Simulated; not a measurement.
# F12Fe2Sn2, PBE: a self-consistent calculation at fixed positions

Program: an electronic-structure code (development build), plane waves with its own PAW datasets. The cell matches entry 1537432 of the Crystallography Open Database, at 1.036 times its volume per atom.

## Input

Lengths are in Å, energies in eV and positions fractional. Keys for the starting density, mixing and convergence are left out.

```yaml
crystal:
  lattice:
    - [0.0, 3.07912567, 9.48776393]
    - [5.33319495, 0.0, 0.0]
    - [0.0, -3.07912567, 4.74388197]
  atoms:
    - { symbol: F, position: [0.115, 0.306, 0.019] }
    - { symbol: F, position: [0.615, 0.806, 0.019] }
    - { symbol: F, position: [0.22, 0.799, 0.809] }
    - { symbol: F, position: [0.72, 0.299, 0.809] }
    - { symbol: F, position: [0.414, 0.395, 0.421] }
    - { symbol: F, position: [0.914, 0.895, 0.421] }
    - { symbol: F, position: [0.385, 0.194, 0.981] }
    - { symbol: F, position: [0.885, 0.694, 0.981] }
    - { symbol: F, position: [0.28, 0.701, 0.191] }
    - { symbol: F, position: [0.78, 0.201, 0.191] }
    - { symbol: F, position: [0.086, 0.105, 0.579] }
    - { symbol: F, position: [0.586, 0.605, 0.579] }
    - { symbol: Fe, position: [0.0, 0.5, 0.5] }
    - { symbol: Fe, position: [0.5, 0.0, 0.5] }
    - { symbol: Sn, position: [0.0, 0.0, 0.0] }
    - { symbol: Sn, position: [0.5, 0.5, 0.0] }
kpoints:
  mp_grid: { grid: [3, 4, 4], shift: [0.0, 0.0, 0.5] }
magnetization:
  spin_polarized: true
scf:
  occupations: { method: fermi_dirac }
hamiltonian:
  pseudopotentials: { kind: paw }
  xc: pbe
basis:
  ecutwfc: 420
```

## Result

- Free energy: -30708.7390 eV per cell, -1919.2962 eV per atom (its zero depends on the PAW datasets)
- Energy extrapolated to zero smearing: -30708.6004 eV per cell
- Valence electrons: 144
- k-points at the start of the run: 24
- Spin: collinear
- Total spin moment of the cell: about 8.0 μB

Electrons near each atom are the smooth valence density's integral over a sphere (radii in Å: F 0.96, Fe 1.40, Sn 1.40). The spheres may overlap, only waves up to 11 Å⁻¹ are summed, and the values aren't ionic charges. The spin moments are the program's own, from other spheres that don't overlap.

| Atom | Electrons | Spin moment, μB |
|---|---|---|
| F 1 | 6.67 | 0.02 |
| F 2 | 6.67 | 0.02 |
| F 3 | 6.67 | 0.02 |
| F 4 | 6.67 | 0.02 |
| F 5 | 6.67 | 0.02 |
| F 6 | 6.67 | 0.02 |
| F 7 | 6.67 | 0.02 |
| F 8 | 6.67 | 0.02 |
| F 9 | 6.67 | 0.02 |
| F 10 | 6.67 | 0.02 |
| F 11 | 6.67 | 0.02 |
| F 12 | 6.67 | 0.02 |
| Fe 13 | 14.40 | 3.64 |
| Fe 14 | 14.40 | 3.64 |
| Sn 15 | 12.54 | 0.00 |
| Sn 16 | 12.54 | 0.00 |

Long-wave Fourier components of the smooth valence density, as its integral over the cell times exp(-iG·r), in electrons:

| h k l | d, Å | Re | Im |
|---|---|---|---|
| 2 0 1 | 4.744 | -5.13 | 0.00 |
| 0 0 1 | 4.393 | 6.30 | 0.00 |
| 1 1 0 | 4.393 | 6.30 | 0.00 |
| 1 -1 0 | 4.393 | 6.30 | 0.00 |
| 2 0 0 | 3.874 | 35.7 | 0.00 |
| 1 1 1 | 3.874 | 35.7 | 0.00 |
| 1 -1 1 | 3.874 | 35.7 | 0.00 |
| 2 0 2 | 2.819 | 44.1 | 0.00 |
| 3 1 1 | 2.819 | 44.1 | 0.00 |
| 3 -1 1 | 2.819 | 44.1 | 0.00 |
| 1 1 -1 | 2.667 | 8.40 | 0.00 |
| 1 -1 -1 | 2.667 | 8.40 | 0.00 |
| 0 2 0 | 2.667 | 8.40 | 0.00 |
| 4 0 1 | 2.423 | -15.8 | 0.00 |

This state isn't known to be the ground state.
